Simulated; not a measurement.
# CsBrP2Se7, a composed functional: a self-consistent calculation at fixed positions

Program: an electronic-structure code (development build), plane waves with its own PAW datasets. The cell is a known structure type with other elements put in, then strained and with its atoms displaced. It was generated, and needn't be a real material.

## Input

Lengths are in Å, energies in eV and positions fractional. Keys for the starting density, mixing and convergence are left out.

```yaml
crystal:
  lattice:
    - [4.621314, 5.073508, 0.013208]
    - [4.587082, -5.042716, 0.060116]
    - [0.896772, 0.03607, -7.230459]
  atoms:
    - { symbol: Cs, position: [0.895274, 0.105279, 0.999926] }
    - { symbol: Br, position: [0.486815, 0.51375, 0.510225] }
    - { symbol: P, position: [0.941744, 0.663484, 0.570543] }
    - { symbol: P, position: [0.344589, 0.053328, 0.424192] }
    - { symbol: Se, position: [0.674352, 0.645665, 0.765423] }
    - { symbol: Se, position: [0.360833, 0.329662, 0.231635] }
    - { symbol: Se, position: [0.848491, 0.522258, 0.329324] }
    - { symbol: Se, position: [0.464135, 0.157053, 0.666636] }
    - { symbol: Se, position: [0.167603, 0.550481, 0.717574] }
    - { symbol: Se, position: [0.45492, 0.82854, 0.283446] }
    - { symbol: Se, position: [0.007444, 0.995845, 0.502258] }
kpoints:
  mp_grid: { grid: [3, 3, 3], shift: [0.5, 0.5, 0.0] }
magnetization:
  spin_polarized: false
scf:
  occupations: { method: fermi_dirac }
  lower_state_search: "off"
hamiltonian:
  pseudopotentials: { kind: paw }
  xc:
    exchange: { pbe: { weight: 1.0, kappa: 1.179, mu: 0.2114 } }
    correlation: pbesol
basis:
  ecutwfc: 420
```

## Result

- Free energy: -48309.2563 eV per cell, -4391.7506 eV per atom (its zero depends on the PAW datasets)
- Energy extrapolated to zero smearing: -48309.1513 eV per cell
- Valence electrons: 138
- k-points at the start of the run: 14
- Spin: not polarised

Electrons near each atom are the smooth valence density's integral over a sphere (radii in Å: Cs 1.40, Br 1.40, P 1.39, Se 1.40). The spheres may overlap, only waves up to 11 Å⁻¹ are summed, and the values aren't ionic charges.

| Atom | Electrons |
|---|---|
| Cs 1 | 6.69 |
| Br 2 | 6.20 |
| P 3 | 5.17 |
| P 4 | 5.22 |
| Se 5 | 15.06 |
| Se 6 | 15.00 |
| Se 7 | 15.07 |
| Se 8 | 15.12 |
| Se 9 | 15.14 |
| Se 10 | 15.19 |
| Se 11 | 15.09 |

Long-wave Fourier components of the smooth valence density, as its integral over the cell times exp(-iG·r), in electrons:

| h k l | d, Å | Re | Im |
|---|---|---|---|
| 0 0 1 | 7.237 | -38.4 | 0.30 |
| 1 0 0 | 6.804 | -12.8 | -5.17 |
| 0 1 0 | 6.766 | -13.3 | 4.74 |
| 1 0 1 | 5.201 | -6.55 | 11.0 |
| 0 1 1 | 5.149 | -8.28 | -9.63 |
| 1 -1 0 | 5.058 | 14.4 | -12.3 |
| 0 1 -1 | 4.758 | 2.02 | -0.01 |
| 1 0 -1 | 4.744 | 0.94 | -0.37 |
| 1 1 0 | 4.574 | -16.6 | -0.35 |
| 1 -1 1 | 4.164 | -2.49 | 18.4 |
| 1 -1 -1 | 4.128 | -3.71 | 15.5 |
| 1 1 1 | 4.085 | -17.7 | 0.16 |
| 1 1 -1 | 3.680 | 17.4 | 0.95 |
| 0 0 2 | 3.619 | -36.0 | -1.32 |

This state isn't known to be the ground state.
